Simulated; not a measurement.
# C8Sc6Ir2B, PBE: a self-consistent calculation at fixed positions

Program: an electronic-structure code (development build), plane waves with its own PAW datasets. The cell is a crystal's, with a point defect. It was generated, and needn't be a real material.

## Input

Lengths are in Å, energies in eV and positions fractional. Keys for the starting density, mixing and convergence are left out.

```yaml
crystal:
  lattice:
    - [5.509339, 0.028411, 0.194154]
    - [2.723615, -6.084814, -0.223632]
    - [1.271126, -0.275417, -5.303007]
  atoms:
    - { symbol: C, position: [0.290228, 0.256122, 0.923389] }
    - { symbol: C, position: [0.451093, 0.256973, 0.098536] }
    - { symbol: C, position: [0.718072, 0.740737, 0.082031] }
    - { symbol: C, position: [0.555781, 0.732007, 0.931997] }
    - { symbol: C, position: [0.042809, 0.74835, 0.417856] }
    - { symbol: C, position: [0.214161, 0.74627, 0.594275] }
    - { symbol: C, position: [0.95253, 0.260976, 0.578117] }
    - { symbol: C, position: [0.785552, 0.260429, 0.426497] }
    - { symbol: Sc, position: [0.177505, 0.629636, 0.99619] }
    - { symbol: Sc, position: [0.811724, 0.373157, 0.009175] }
    - { symbol: Sc, position: [0.319923, 0.383796, 0.485445] }
    - { symbol: Sc, position: [0.684187, 0.62136, 0.497303] }
    - { symbol: Sc, position: [0.760127, 0.005411, 0.760309] }
    - { symbol: Sc, position: [0.249027, 0.994108, 0.236849] }
    - { symbol: Ir, position: [0.278074, 0.983519, 0.734667] }
    - { symbol: Ir, position: [0.730104, 0.983501, 0.265359] }
    - { symbol: B, position: [0.046083, 0.390893, 0.214965] }
kpoints:
  mp_grid: { grid: [4, 3, 4], shift: [0.0, 0.5, 0.5] }
magnetization:
  spin_polarized: false
scf:
  occupations: { method: fermi_dirac }
  lower_state_search: "off"
hamiltonian:
  pseudopotentials: { kind: paw }
  xc: pbe
basis:
  ecutwfc: 420
```

## Result

- Free energy: -38850.3928 eV per cell, -2285.3172 eV per atom (its zero depends on the PAW datasets)
- Energy extrapolated to zero smearing: -38850.3030 eV per cell
- Valence electrons: 135
- k-points at the start of the run: 24
- Spin: not polarised

Electrons near each atom are the smooth valence density's integral over a sphere (radii in Å: C 1.06, Sc 1.40, Ir 1.40, B 1.15). The spheres may overlap, only waves up to 11 Å⁻¹ are summed, and the values aren't ionic charges.

| Atom | Electrons |
|---|---|
| C 1 | 4.18 |
| C 2 | 4.28 |
| C 3 | 4.40 |
| C 4 | 4.37 |
| C 5 | 4.19 |
| C 6 | 4.22 |
| C 7 | 4.32 |
| C 8 | 4.33 |
| Sc 9 | 10.21 |
| Sc 10 | 10.37 |
| Sc 11 | 10.10 |
| Sc 12 | 10.10 |
| Sc 13 | 10.05 |
| Sc 14 | 10.17 |
| Ir 15 | 16.50 |
| Ir 16 | 16.61 |
| B 17 | 3.23 |

Long-wave Fourier components of the smooth valence density, as its integral over the cell times exp(-iG·r), in electrons:

| h k l | d, Å | Re | Im |
|---|---|---|---|
| 0 1 0 | 6.074 | 17.8 | 1.81 |
| 0 0 1 | 5.322 | -0.84 | -3.93 |
| 1 0 0 | 4.996 | -1.33 | -0.02 |
| 1 1 0 | 4.876 | -3.93 | -0.96 |
| 0 1 1 | 4.228 | -3.02 | 2.13 |
| 1 1 1 | 4.076 | 10.9 | 4.56 |
| 1 0 1 | 3.933 | 14.0 | -1.52 |
| 0 1 -1 | 3.810 | 0.58 | -2.37 |
| 1 0 -1 | 3.409 | -9.37 | 0.98 |
| 1 -1 0 | 3.292 | -4.11 | 0.74 |
| 1 1 -1 | 3.252 | -11.5 | -4.43 |
| 1 2 0 | 3.190 | -1.68 | 0.46 |
| 0 2 0 | 3.037 | 14.6 | 5.82 |
| 1 2 1 | 3.016 | -7.87 | 3.14 |

This state isn't known to be the ground state.
